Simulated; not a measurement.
# PbTiO3, PBE: a self-consistent calculation at fixed positions

Program: an electronic-structure code (development build), plane waves with its own PAW datasets. The cell matches entry 2107526 of the Crystallography Open Database, at 0.998 times its volume per atom.

## Input

Lengths are in Å, energies in eV and positions fractional. Keys for the starting density, mixing and convergence are left out.

```yaml
crystal:
  lattice:
    - [3.94132089, 0.0, 0.0]
    - [0.0, 3.94132089, 0.0]
    - [0.0, 0.0, 4.03786751]
  atoms:
    - { symbol: Pb, position: [0.0, 0.0, 0.0] }
    - { symbol: Ti, position: [0.5, 0.5, 0.525] }
    - { symbol: O, position: [0.5, 0.5, 0.072] }
    - { symbol: O, position: [0.5, 0.0, 0.572] }
    - { symbol: O, position: [0.0, 0.5, 0.572] }
kpoints:
  mp_grid: { grid: [5, 5, 5], shift: [0.5, 0.5, 0.0] }
magnetization:
  spin_polarized: false
scf:
  occupations: { method: methfessel_paxton, width: 0.0968 }
  lower_state_search: "off"
hamiltonian:
  pseudopotentials: { kind: paw }
  xc: pbe
basis:
  ecutwfc: 420
```

## Result

- Free energy: -16112.4096 eV per cell, -3222.4819 eV per atom (its zero depends on the PAW datasets)
- Energy extrapolated to zero smearing: -16112.4096 eV per cell
- Valence electrons: 44
- k-points at the start of the run: 18
- Spin: not polarised

Electrons near each atom are the smooth valence density's integral over a sphere (radii in Å: Pb 1.40, Ti 1.40, O 0.95). The spheres may overlap, only waves up to 11 Å⁻¹ are summed, and the values aren't ionic charges.

| Atom | Electrons |
|---|---|
| Pb 1 | 11.79 |
| Ti 2 | 11.91 |
| O 3 | 5.69 |
| O 4 | 5.69 |
| O 5 | 5.69 |

Long-wave Fourier components of the smooth valence density, as its integral over the cell times exp(-iG·r), in electrons:

| h k l | d, Å | Re | Im |
|---|---|---|---|
| 0 0 1 | 4.038 | -3.75 | 3.57 |
| 0 1 0 | 3.941 | -4.35 | 0.00 |
| 1 0 0 | 3.941 | -4.35 | 0.00 |
| 0 1 1 | 2.820 | 9.83 | 0.83 |
| 0 1 -1 | 2.820 | 9.83 | -0.83 |
| 1 0 1 | 2.820 | 9.83 | 0.83 |
| 1 0 -1 | 2.820 | 9.83 | -0.83 |
| 1 1 0 | 2.787 | 9.34 | 0.00 |
| 1 -1 0 | 2.787 | 9.34 | 0.00 |
| 1 1 1 | 2.294 | 9.51 | -3.88 |
| 1 1 -1 | 2.294 | 9.51 | 3.88 |
| 1 -1 1 | 2.294 | 9.51 | -3.88 |
| 1 -1 -1 | 2.294 | 9.51 | 3.88 |
| 0 0 2 | 2.019 | 14.6 | -8.78 |

This state isn't known to be the ground state.
